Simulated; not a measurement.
# LuAl4Si2, a composed functional: a self-consistent calculation at fixed positions

Program: an electronic-structure code (development build), plane waves with its own PAW datasets. The cell is a crystal's, with a point defect. It was generated, and needn't be a real material.

## Input

Lengths are in Å, energies in eV and positions fractional. Keys for the starting density, mixing and convergence are left out.

```yaml
crystal:
  lattice:
    - [4.083595, 0.001679, -0.002395]
    - [0.001679, 4.083888, 0.001959]
    - [-0.004753, 0.003889, 8.107732]
  atoms:
    - { symbol: Lu, position: [0.019118, 0.99654, 0.503165] }
    - { symbol: Al, position: [0.052731, 0.511492, 0.165914] }
    - { symbol: Al, position: [0.513741, 0.963927, 0.185155] }
    - { symbol: Al, position: [0.970146, 0.515445, 0.852946] }
    - { symbol: Al, position: [0.466266, 0.984068, 0.828164] }
    - { symbol: Si, position: [0.513514, 0.498673, 0.374755] }
    - { symbol: Si, position: [0.51556, 0.47329, 0.642941] }
kpoints:
  mp_grid: { grid: [5, 5, 3], shift: [0.0, 0.0, 0.0] }
magnetization:
  spin_polarized: false
scf:
  occupations: { method: fermi_dirac }
  lower_state_search: "off"
hamiltonian:
  pseudopotentials: { kind: paw }
  xc: { exchange: r2scan, correlation: pbe }
basis:
  ecutwfc: 500
```

## Result

- Free energy: -18181.1122 eV per cell, -2597.3017 eV per atom (its zero depends on the PAW datasets)
- Energy extrapolated to zero smearing: -18181.0384 eV per cell
- Valence electrons: 45
- k-points at the start of the run: 38
- Spin: not polarised

Electrons near each atom are the smooth valence density's integral over a sphere (radii in Å: Lu 1.40, Al 1.40, Si 1.40). The spheres may overlap, only waves up to 11 Å⁻¹ are summed, and the values aren't ionic charges.

| Atom | Electrons |
|---|---|
| Lu 1 | 22.79 |
| Al 2 | 2.07 |
| Al 3 | 2.08 |
| Al 4 | 2.04 |
| Al 5 | 2.06 |
| Si 6 | 3.70 |
| Si 7 | 3.69 |

Long-wave Fourier components of the smooth valence density, as its integral over the cell times exp(-iG·r), in electrons:

| h k l | d, Å | Re | Im |
|---|---|---|---|
| 0 0 1 | 8.108 | -23.1 | 0.46 |
| 0 1 0 | 4.084 | 15.8 | 0.72 |
| 1 0 0 | 4.084 | 15.6 | -2.36 |
| 0 0 2 | 4.054 | 17.0 | -0.50 |
| 1 0 -1 | 3.649 | -16.1 | 1.68 |
| 0 1 1 | 3.649 | -16.5 | 0.35 |
| 0 1 -1 | 3.646 | -17.2 | -0.28 |
| 1 0 1 | 3.645 | -16.4 | 2.21 |
| 1 1 0 | 2.889 | 17.1 | -1.74 |
| 1 -1 0 | 2.886 | 17.0 | -2.64 |
| 1 0 -2 | 2.879 | 17.2 | -1.27 |
| 0 1 2 | 2.878 | 16.5 | -0.42 |
| 0 1 -2 | 2.876 | 16.8 | 0.90 |
| 1 0 2 | 2.875 | 16.8 | -2.59 |

This state isn't known to be the ground state.
